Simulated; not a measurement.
# Hg4Se4Cu4Cl4, r2SCAN: a self-consistent calculation at fixed positions

Program: an electronic-structure code (development build), plane waves with its own PAW datasets. The cell is disordered. It was generated, and needn't be a real material.

## Input

Lengths are in Å, energies in eV and positions fractional. Keys for the starting density, mixing and convergence are left out.

```yaml
crystal:
  lattice:
    - [7.963003, -0.336699, 0.905991]
    - [0.634963, 7.521771, 0.911328]
    - [-0.792374, -0.503319, 6.267978]
  atoms:
    - { symbol: Hg, position: [0.568372, 0.674021, 0.005942] }
    - { symbol: Hg, position: [0.810433, 0.941357, 0.271961] }
    - { symbol: Hg, position: [0.507277, 0.068985, 0.889217] }
    - { symbol: Hg, position: [0.936519, 0.595046, 0.121035] }
    - { symbol: Se, position: [0.85579, 0.251239, 0.023755] }
    - { symbol: Se, position: [0.235516, 0.786498, 0.158772] }
    - { symbol: Se, position: [0.14478, 0.066819, 0.779318] }
    - { symbol: Se, position: [0.381622, 0.455164, 0.29801] }
    - { symbol: Cu, position: [0.182693, 0.156325, 0.231406] }
    - { symbol: Cu, position: [0.074588, 0.435711, 0.542672] }
    - { symbol: Cu, position: [0.707841, 0.479556, 0.476252] }
    - { symbol: Cu, position: [0.834995, 0.786405, 0.712523] }
    - { symbol: Cl, position: [0.529451, 0.139169, 0.444384] }
    - { symbol: Cl, position: [0.3241, 0.644885, 0.688599] }
    - { symbol: Cl, position: [0.824984, 0.149089, 0.627626] }
    - { symbol: Cl, position: [0.51478, 0.798324, 0.419004] }
kpoints:
  mp_grid: { grid: [3, 3, 3], shift: [0.5, 0.0, 0.5] }
magnetization:
  spin_polarized: false
scf:
  occupations: { method: cold, width: 0.0336 }
  lower_state_search: "off"
hamiltonian:
  pseudopotentials: { kind: paw }
  xc: r2scan
basis:
  ecutwfc: 500
```

## Result

- Free energy: -108074.9327 eV per cell, -6754.6833 eV per atom (its zero depends on the PAW datasets)
- Energy extrapolated to zero smearing: -108074.9321 eV per cell
- Valence electrons: 248
- k-points at the start of the run: 14
- Spin: not polarised

Electrons near each atom are the smooth valence density's integral over a sphere (radii in Å: Hg 1.40, Se 1.40, Cu 1.40, Cl 1.28). The spheres may overlap, only waves up to 11 Å⁻¹ are summed, and the values aren't ionic charges.

| Atom | Electrons |
|---|---|
| Hg 1 | 18.46 |
| Hg 2 | 18.46 |
| Hg 3 | 18.43 |
| Hg 4 | 18.47 |
| Se 5 | 14.76 |
| Se 6 | 14.73 |
| Se 7 | 14.67 |
| Se 8 | 14.72 |
| Cu 9 | 17.90 |
| Cu 10 | 17.90 |
| Cu 11 | 17.93 |
| Cu 12 | 17.94 |
| Cl 13 | 6.19 |
| Cl 14 | 6.16 |
| Cl 15 | 6.18 |
| Cl 16 | 6.20 |

Long-wave Fourier components of the smooth valence density, as its integral over the cell times exp(-iG·r), in electrons:

| h k l | d, Å | Re | Im |
|---|---|---|---|
| 1 0 0 | 8.009 | 12.9 | 17.8 |
| 0 1 0 | 7.588 | -1.92 | 9.24 |
| 0 0 1 | 6.335 | 8.38 | -26.3 |
| 1 1 0 | 5.667 | -21.7 | -16.9 |
| 1 -1 0 | 5.363 | 14.7 | 6.08 |
| 1 0 -1 | 4.995 | 5.44 | -1.81 |
| 1 0 1 | 4.943 | -18.4 | -3.93 |
| 0 1 1 | 4.937 | 25.6 | 29.0 |
| 0 1 -1 | 4.793 | 26.1 | -3.18 |
| 1 1 1 | 4.255 | 7.64 | -28.2 |
| 1 1 -1 | 4.193 | 1.77 | -3.09 |
| 1 -1 -1 | 4.152 | -17.2 | 3.69 |
| 1 -1 1 | 4.037 | -5.35 | -11.9 |
| 2 0 0 | 4.004 | -12.5 | 4.63 |

This state isn't known to be the ground state.
